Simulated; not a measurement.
# TlCs2F6H, r2SCAN: a self-consistent calculation at fixed positions

Program: an electronic-structure code (development build), plane waves with its own PAW datasets. The cell is a known structure type with other elements put in, then strained and with its atoms displaced. It was generated, and needn't be a real material.

## Input

Lengths are in Å, energies in eV and positions fractional. Keys for the starting density, mixing and convergence are left out.

```yaml
crystal:
  lattice:
    - [0.043401, 4.636029, 4.613511]
    - [4.960951, -0.214974, 4.871885]
    - [4.695636, 4.629089, 0.050341]
  atoms:
    - { symbol: Tl, position: [0.505453, 0.477806, 0.521662] }
    - { symbol: Cs, position: [0.276371, 0.218548, 0.232016] }
    - { symbol: Cs, position: [0.728422, 0.752779, 0.783336] }
    - { symbol: F, position: [0.762791, 0.263703, 0.204944] }
    - { symbol: F, position: [0.227203, 0.7586, 0.238411] }
    - { symbol: F, position: [0.229897, 0.774649, 0.80365] }
    - { symbol: F, position: [0.760226, 0.21748, 0.78922] }
    - { symbol: F, position: [0.223702, 0.23205, 0.787718] }
    - { symbol: F, position: [0.762127, 0.797498, 0.230134] }
    - { symbol: H, position: [0.041106, 0.983365, 0.977966] }
kpoints:
  mp_grid: { grid: [4, 3, 4], shift: [0.5, 0.5, 0.0] }
magnetization:
  spin_polarized: false
scf:
  occupations: { method: gaussian, width: 0.0259 }
  lower_state_search: "off"
hamiltonian:
  pseudopotentials: { kind: paw }
  xc: r2scan
basis:
  ecutwfc: 500
```

## Result

- Free energy: -27703.7861 eV per cell, -2770.3786 eV per atom (its zero depends on the PAW datasets)
- Energy extrapolated to zero smearing: -27703.7861 eV per cell
- Valence electrons: 74
- k-points at the start of the run: 24
- Spin: not polarised

Electrons near each atom are the smooth valence density's integral over a sphere (radii in Å: Tl 1.40, Cs 1.40, F 0.96, H 0.66). The spheres may overlap, only waves up to 11 Å⁻¹ are summed, and the values aren't ionic charges.

| Atom | Electrons |
|---|---|
| Tl 1 | 10.81 |
| Cs 2 | 6.67 |
| Cs 3 | 6.67 |
| F 4 | 6.58 |
| F 5 | 6.57 |
| F 6 | 6.58 |
| F 7 | 6.58 |
| F 8 | 6.59 |
| F 9 | 6.56 |
| H 10 | 0.21 |

Long-wave Fourier components of the smooth valence density, as its integral over the cell times exp(-iG·r), in electrons:

| h k l | d, Å | Re | Im |
|---|---|---|---|
| 0 1 0 | 5.774 | -3.32 | -1.38 |
| 1 1 1 | 5.437 | -4.06 | -0.29 |
| 1 0 0 | 5.370 | -6.93 | 0.39 |
| 0 0 1 | 5.364 | 1.14 | 0.86 |
| 0 1 1 | 4.795 | 13.0 | -0.53 |
| 1 0 1 | 4.733 | 11.9 | -0.58 |
| 1 1 0 | 4.707 | 12.4 | 0.90 |
| 1 2 1 | 3.471 | 5.38 | 7.95 |
| 1 -1 0 | 3.446 | 3.92 | -1.95 |
| 0 1 -1 | 3.409 | 4.40 | 0.64 |
| 1 1 2 | 3.296 | 5.11 | -1.02 |
| 2 1 1 | 3.270 | 3.83 | -1.75 |
| 1 0 -1 | 3.258 | 4.21 | 0.62 |
| 0 2 1 | 2.985 | -9.09 | -0.58 |

This state isn't known to be the ground state.
